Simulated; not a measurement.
# Pb2CoFBr6, PBE: a self-consistent calculation at fixed positions

Program: an electronic-structure code (development build), plane waves with its own PAW datasets. The cell is a known structure type with other elements put in, then strained and with its atoms displaced. It was generated, and needn't be a real material.

## Input

Lengths are in Å, energies in eV and positions fractional. Keys for the starting density, mixing and convergence are left out.

```yaml
crystal:
  lattice:
    - [-3.483773, 3.577412, 5.145838]
    - [3.439123, -3.333763, 4.941918]
    - [3.56423, 3.414221, -4.9735]
  atoms:
    - { symbol: Pb, position: [0.257766, 0.70801, 0.468759] }
    - { symbol: Pb, position: [0.736816, 0.254375, 0.514825] }
    - { symbol: Co, position: [0.975747, 0.951829, 0.968156] }
    - { symbol: F, position: [0.51217, 0.536798, 0.036946] }
    - { symbol: Br, position: [0.269005, 0.27619, 0.513669] }
    - { symbol: Br, position: [0.319548, 0.742792, 0.00974] }
    - { symbol: Br, position: [0.758863, 0.742335, 0.497441] }
    - { symbol: Br, position: [0.815514, 0.273821, 0.050669] }
    - { symbol: Br, position: [0.248268, 0.260313, 0.003627] }
    - { symbol: Br, position: [0.705327, 0.741508, 0.016552] }
kpoints:
  mp_grid: { grid: [3, 3, 4], shift: [0.0, 0.5, 0.5] }
magnetization:
  spin_polarized: false
scf:
  occupations: { method: fermi_dirac }
  lower_state_search: "off"
hamiltonian:
  pseudopotentials: { kind: paw }
  xc: pbe
basis:
  ecutwfc: 420
```

## Result

- Free energy: -46444.9268 eV per cell, -4644.4927 eV per atom (its zero depends on the PAW datasets)
- Energy extrapolated to zero smearing: -46444.8789 eV per cell
- Valence electrons: 94
- k-points at the start of the run: 18
- Spin: not polarised

Electrons near each atom are the smooth valence density's integral over a sphere (radii in Å: Pb 1.40, Co 1.39, F 0.96, Br 1.40). The spheres may overlap, only waves up to 11 Å⁻¹ are summed, and the values aren't ionic charges.

| Atom | Electrons |
|---|---|
| Pb 1 | 11.68 |
| Pb 2 | 11.65 |
| Co 3 | 16.35 |
| F 4 | 6.75 |
| Br 5 | 6.03 |
| Br 6 | 6.20 |
| Br 7 | 6.11 |
| Br 8 | 6.08 |
| Br 9 | 6.01 |
| Br 10 | 6.12 |

Long-wave Fourier components of the smooth valence density, as its integral over the cell times exp(-iG·r), in electrons:

| h k l | d, Å | Re | Im |
|---|---|---|---|
| 1 0 0 | 5.877 | 5.39 | 2.66 |
| 1 0 -1 | 5.777 | 10.2 | -1.90 |
| 0 1 0 | 5.724 | 2.29 | 5.72 |
| 0 1 -1 | 5.613 | 8.75 | 1.47 |
| 1 1 -1 | 5.039 | 10.0 | -4.44 |
| 0 0 1 | 5.003 | 9.98 | -1.73 |
| 1 -1 0 | 4.888 | 11.3 | 5.57 |
| 1 1 0 | 3.601 | 26.7 | 3.32 |
| 2 0 -1 | 3.583 | 30.7 | 2.57 |
| 1 1 -2 | 3.502 | 28.7 | 0.22 |
| 1 -1 -1 | 3.501 | 26.5 | -2.24 |
| 1 -1 1 | 3.492 | 29.8 | 4.32 |
| 0 2 -1 | 3.439 | 27.0 | 5.66 |
| 2 1 -1 | 3.087 | 9.28 | 7.11 |

This state isn't known to be the ground state.
